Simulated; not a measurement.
# CH4, a composed functional: a self-consistent calculation at fixed positions

Program: an electronic-structure code (development build), plane waves with its own PAW datasets. The system is an isolated atom, molecule or cluster in a periodic box.

## Input

Lengths are in Å, energies in eV and positions fractional. Keys for the starting density, mixing and convergence are left out.

```yaml
crystal:
  lattice:
    - [13.260111, 0.0, 0.0]
    - [0.0, 13.135006, 0.0]
    - [0.0, 0.0, 13.379947]
  atoms:
    - { symbol: C, position: [0.510934518, 0.472550341, 0.494532527] }
    - { symbol: H, position: [0.557272319, 0.444441536, 0.436234919] }
    - { symbol: H, position: [0.559822667, 0.444369797, 0.563765081] }
    - { symbol: H, position: [0.440177333, 0.448524301, 0.495391485] }
    - { symbol: H, position: [0.528126674, 0.555630203, 0.494968422] }
kpoints:
  mp_grid: { grid: [1, 1, 1], shift: [0.0, 0.0, 0.0] }
magnetization:
  spin_polarized: false
scf:
  occupations: { method: cold, width: 0.1359 }
  lower_state_search: "off"
hamiltonian:
  pseudopotentials: { kind: paw }
  xc: { exchange: { pbe: 0.84, rpbe: 0.16 }, correlation: vwn5 }
basis:
  ecutwfc: 420
```

## Result

- Free energy: -323.5319 eV per cell, -64.7064 eV per atom (its zero depends on the PAW datasets)
- Energy extrapolated to zero smearing: -323.5319 eV per cell
- Valence electrons: 8
- k-points at the start of the run: 1
- Spin: not polarised

Electrons near each atom are the smooth valence density's integral over a sphere (radii in Å: C 1.06, H 0.66). The spheres may overlap, only waves up to 11 Å⁻¹ are summed, and the values aren't ionic charges.

| Atom | Electrons |
|---|---|
| C 1 | 4.62 |
| H 2 | 0.92 |
| H 3 | 0.78 |
| H 4 | 1.01 |
| H 5 | 0.85 |

Long-wave Fourier components of the smooth valence density, as its integral over the cell times exp(-iG·r), in electrons:

| h k l | d, Å | Re | Im |
|---|---|---|---|
| 0 0 1 | 13.380 | -7.65 | -0.19 |
| 1 0 0 | 13.260 | -7.59 | 0.78 |
| 0 1 0 | 13.135 | -7.52 | -1.31 |
| 1 0 1 | 9.418 | 7.26 | -0.53 |
| 1 0 -1 | 9.418 | 7.27 | -0.89 |
| 0 1 1 | 9.373 | 7.17 | 1.41 |
| 0 1 -1 | 9.373 | 7.20 | 1.05 |
| 1 1 0 | 9.332 | 7.25 | 0.50 |
| 1 -1 0 | 9.332 | 7.02 | -1.94 |
| 1 1 1 | 7.654 | -6.91 | -0.66 |
| 1 1 -1 | 7.654 | -6.95 | -0.32 |
| 1 -1 1 | 7.654 | -6.75 | 1.63 |
| 1 -1 -1 | 7.654 | -6.71 | 1.98 |
| 0 0 2 | 6.690 | 6.68 | 0.35 |

This state isn't known to be the ground state.
